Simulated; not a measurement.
# NiGeZr, PBE: a self-consistent calculation at fixed positions

Program: an electronic-structure code (development build), plane waves with its own PAW datasets. The cell is a known structure type with other elements put in, then strained and with its atoms displaced. It was generated, and needn't be a real material.

## Input

Lengths are in Å, energies in eV and positions fractional. Keys for the starting density, mixing and convergence are left out.

```yaml
crystal:
  lattice:
    - [-0.075436, 2.787584, 2.877744]
    - [2.906339, 0.025999, 2.776309]
    - [2.95328, 2.73309, -0.020942]
  atoms:
    - { symbol: Ni, position: [0.483739, 0.512121, 0.506304] }
    - { symbol: Ge, position: [0.253276, 0.238747, 0.256285] }
    - { symbol: Zr, position: [0.994027, 0.994307, 0.008834] }
kpoints:
  mp_grid: { grid: [5, 6, 6], shift: [0.5, 0.5, 0.5] }
magnetization:
  spin_polarized: false
scf:
  occupations: { method: cold, width: 0.0316 }
  lower_state_search: "off"
hamiltonian:
  pseudopotentials: { kind: paw }
  xc: pbe
basis:
  ecutwfc: 420
```

## Result

- Free energy: -14318.8053 eV per cell, -4772.9351 eV per atom (its zero depends on the PAW datasets)
- Energy extrapolated to zero smearing: -14318.8053 eV per cell
- Valence electrons: 44
- k-points at the start of the run: 90
- Spin: not polarised

Electrons near each atom are the smooth valence density's integral over a sphere (radii in Å: Ni 1.38, Ge 1.40, Zr 1.40). The spheres may overlap, only waves up to 11 Å⁻¹ are summed, and the values aren't ionic charges.

| Atom | Electrons |
|---|---|
| Ni 1 | 17.95 |
| Ge 2 | 13.84 |
| Zr 3 | 10.41 |

Long-wave Fourier components of the smooth valence density, as the integral over the cell of the density times exp(-iG·r), in electrons:

| h k l | d, Å | Re | Im |
|---|---|---|---|
| 1 0 0 | 3.375 | -7.78 | -11.6 |
| 0 0 1 | 3.287 | -8.07 | -10.0 |
| 1 1 1 | 3.263 | -7.79 | 10.5 |
| 0 1 0 | 3.220 | -6.94 | -8.73 |
| 0 1 1 | 2.965 | 9.64 | -1.98 |
| 1 1 0 | 2.835 | 9.33 | 0.27 |
| 1 0 1 | 2.746 | 9.05 | 1.27 |
| 1 0 -1 | 2.093 | 21.7 | 2.02 |
| 1 -1 0 | 2.024 | 20.9 | 1.25 |
| 1 2 1 | 2.007 | 20.9 | -0.19 |
| 1 1 2 | 2.006 | 20.9 | -0.88 |
| 2 1 1 | 2.001 | 20.8 | 1.05 |
| 0 1 -1 | 1.945 | 20.2 | 0.66 |
| 1 -1 -1 | 1.799 | -6.40 | 4.67 |

This state isn't known to be the ground state. Spin polarisation was switched off, and a magnetic state may lie much lower.
